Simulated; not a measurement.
# Li4Mn2Fe2S8, a composed functional +U: a self-consistent calculation at fixed positions

Program: an electronic-structure code (development build), plane waves with its own PAW datasets. The cell is a known structure type with other elements put in, at an estimated volume. It was generated, and needn't be a real material.

## Input

Lengths are in Å, energies in eV and positions fractional. Keys for the starting density, mixing and convergence are left out.

```yaml
crystal:
  lattice:
    - [6.20341559, 0.0, 0.0]
    - [0.0, 6.57034794, 0.0]
    - [0.00162319, 0.0, 7.76541884]
  atoms:
    - { symbol: Li, position: [0.296, 0.1626, 0.447], spin: 0.0 }
    - { symbol: Li, position: [0.796, 0.8374, 0.947], spin: 0.0 }
    - { symbol: Li, position: [0.308, 0.66, 0.207], spin: 0.0 }
    - { symbol: Li, position: [0.808, 0.34, 0.707], spin: 0.0 }
    - { symbol: Mn, position: [0.7995, 0.32729, 0.2065], spin: -4.5 }
    - { symbol: Mn, position: [0.2995, 0.67271, 0.7065], spin: -4.5 }
    - { symbol: Fe, position: [0.29901, 0.17253, 0.95221], spin: 4.0 }
    - { symbol: Fe, position: [0.79901, 0.82747, 0.45221], spin: 4.0 }
    - { symbol: S, position: [0.4287, 0.3297, 0.1985], spin: 0.0 }
    - { symbol: S, position: [0.9287, 0.6703, 0.6985], spin: 0.0 }
    - { symbol: S, position: [0.9231, 0.183, 0.9564], spin: 0.0 }
    - { symbol: S, position: [0.4231, 0.817, 0.4564], spin: 0.0 }
    - { symbol: S, position: [0.4177, 0.837, 0.9502], spin: 0.0 }
    - { symbol: S, position: [0.9177, 0.163, 0.4502], spin: 0.0 }
    - { symbol: S, position: [0.424, 0.342, 0.7082], spin: 0.0 }
    - { symbol: S, position: [0.924, 0.658, 0.2082], spin: 0.0 }
kpoints:
  mp_grid: { grid: [3, 3, 3], shift: [0.5, 0.5, 0.0] }
magnetization:
  spin_polarized: true
scf:
  occupations: { method: gaussian, width: 0.0733 }
  lower_state_search: "off"
hamiltonian:
  pseudopotentials: { kind: paw }
  xc:
    exchange: { pbe: { weight: 1.0, kappa: 0.71, mu: 0.2394 } }
    correlation: { pbe: 1.0 }
  hubbard:
    projectors: all-electron-ortho-atomic
    sites:
      - { species: Fe, l: d, u_eff: 1.6 }
      - { species: Mn, l: d, u_eff: 2.71 }
total_charge: -1
basis:
  ecutwfc: 420
```

## Result

- Free energy: -24842.4454 eV per cell, -1552.6528 eV per atom (its zero depends on the PAW datasets)
- Energy extrapolated to zero smearing: -24842.4367 eV per cell
- Valence electrons: 123
- k-points at the start of the run: 10
- Spin: collinear
- Total spin moment of the cell: about 1.0 μB

Electrons near each atom are the smooth valence density's integral over a sphere (radii in Å: Li 1.40, Mn 1.40, Fe 1.40, S 1.32). The spheres may overlap, only waves up to 11 Å⁻¹ are summed, and the values aren't ionic charges. The spin moments are the program's own, from other spheres that don't overlap.

| Atom | Electrons | Spin moment, μB |
|---|---|---|
| Li 1 | 2.98 | 0.01 |
| Li 2 | 2.98 | 0.01 |
| Li 3 | 3.11 | 0.01 |
| Li 4 | 3.11 | 0.01 |
| Mn 5 | 14.45 | -3.74 |
| Mn 6 | 14.45 | -3.74 |
| Fe 7 | 15.41 | 3.48 |
| Fe 8 | 15.41 | 3.48 |
| S 9 | 5.46 | 0.16 |
| S 10 | 5.46 | 0.16 |
| S 11 | 5.46 | 0.14 |
| S 12 | 5.46 | 0.14 |
| S 13 | 5.45 | 0.15 |
| S 14 | 5.45 | 0.15 |
| S 15 | 5.43 | 0.15 |
| S 16 | 5.43 | 0.15 |

Long-wave Fourier components of the smooth valence density, as its integral over the cell times exp(-iG·r), in electrons:

| h k l | d, Å | Re | Im |
|---|---|---|---|
| 0 1 0 | 6.570 | -0.11 | 0.00 |
| 0 1 1 | 5.016 | -12.3 | -25.7 |
| 0 1 -1 | 5.016 | 12.3 | -25.7 |
| 1 0 1 | 4.847 | 20.5 | -23.8 |
| 1 0 -1 | 4.846 | -31.0 | -7.53 |
| 1 1 0 | 4.511 | -1.13 | 0.08 |
| 1 -1 0 | 4.511 | 1.13 | -0.08 |
| 1 1 1 | 3.901 | -9.48 | -9.84 |
| 1 -1 1 | 3.901 | -9.48 | -9.84 |
| 1 1 -1 | 3.900 | 1.43 | -13.2 |
| 1 -1 -1 | 3.900 | 1.43 | -13.2 |
| 0 0 2 | 3.883 | 0.67 | 2.66 |
| 0 1 2 | 3.343 | 31.6 | 20.8 |
| 0 1 -2 | 3.343 | 31.6 | -20.8 |

This state isn't known to be the ground state.
